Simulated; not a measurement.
# Zn2Cu4Br6, r2SCAN: a self-consistent calculation at fixed positions

Program: an electronic-structure code (development build), plane waves with its own PAW datasets. The cell is a known structure type with other elements put in, then strained and with its atoms displaced. It was generated, and needn't be a real material.

## Input

Lengths are in Å, energies in eV and positions fractional. Keys for the starting density, mixing and convergence are left out.

```yaml
crystal:
  lattice:
    - [4.436929, 5.664592, -0.155261]
    - [4.461501, -5.684236, -0.182056]
    - [0.198647, -0.012615, -5.203756]
  atoms:
    - { symbol: Zn, position: [0.673327, 0.318785, 0.753263] }
    - { symbol: Zn, position: [0.321898, 0.686421, 0.261396] }
    - { symbol: Cu, position: [0.838492, 0.846171, 0.999539] }
    - { symbol: Cu, position: [0.17156, 0.159729, 0.499158] }
    - { symbol: Cu, position: [0.1617, 0.147788, 0.990139] }
    - { symbol: Cu, position: [0.846539, 0.838724, 0.502262] }
    - { symbol: Br, position: [0.113156, 0.885065, 0.766768] }
    - { symbol: Br, position: [0.88623, 0.122141, 0.268146] }
    - { symbol: Br, position: [0.579666, 0.823497, 0.753176] }
    - { symbol: Br, position: [0.399899, 0.168045, 0.237984] }
    - { symbol: Br, position: [0.834942, 0.600423, 0.24011] }
    - { symbol: Br, position: [0.154929, 0.408759, 0.772451] }
kpoints:
  mp_grid: { grid: [3, 3, 4], shift: [0.5, 0.5, 0.0] }
magnetization:
  spin_polarized: false
scf:
  occupations: { method: fermi_dirac, width: 0.0901 }
  lower_state_search: "off"
hamiltonian:
  pseudopotentials: { kind: paw }
  xc: r2scan
basis:
  ecutwfc: 500
```

## Result

- Free energy: -49932.5363 eV per cell, -4161.0447 eV per atom (its zero depends on the PAW datasets)
- Energy extrapolated to zero smearing: -49932.4460 eV per cell
- Valence electrons: 142
- k-points at the start of the run: 19
- Spin: not polarised

Electrons near each atom are the smooth valence density's integral over a sphere (radii in Å: Zn 1.40, Cu 1.40, Br 1.40). The spheres may overlap, only waves up to 11 Å⁻¹ are summed, and the values aren't ionic charges.

| Atom | Electrons |
|---|---|
| Zn 1 | 10.77 |
| Zn 2 | 10.75 |
| Cu 3 | 19.27 |
| Cu 4 | 19.21 |
| Cu 5 | 19.38 |
| Cu 6 | 19.13 |
| Br 7 | 6.49 |
| Br 8 | 6.37 |
| Br 9 | 6.24 |
| Br 10 | 6.50 |
| Br 11 | 6.38 |
| Br 12 | 6.29 |

Long-wave Fourier components of the smooth valence density, as its integral over the cell times exp(-iG·r), in electrons:

| h k l | d, Å | Re | Im |
|---|---|---|---|
| 0 1 0 | 7.007 | 35.5 | 0.85 |
| 1 0 0 | 6.979 | 32.9 | -1.64 |
| 1 -1 0 | 5.674 | 58.5 | -3.15 |
| 0 0 1 | 5.192 | 0.94 | 1.27 |
| 1 1 0 | 4.439 | -15.1 | -0.45 |
| 0 1 1 | 4.303 | 10.7 | -0.04 |
| 1 0 1 | 4.284 | -7.78 | 0.97 |
| 1 0 -1 | 4.057 | 8.87 | 0.45 |
| 0 1 -1 | 4.052 | -8.31 | -0.46 |
| 1 -1 -1 | 3.839 | -5.99 | -1.11 |
| 1 -1 1 | 3.822 | 6.72 | 0.93 |
| 1 1 1 | 3.509 | 0.57 | -0.73 |
| 0 2 0 | 3.503 | -36.3 | -0.51 |
| 2 0 0 | 3.490 | -37.4 | 1.50 |

This state isn't known to be the ground state.
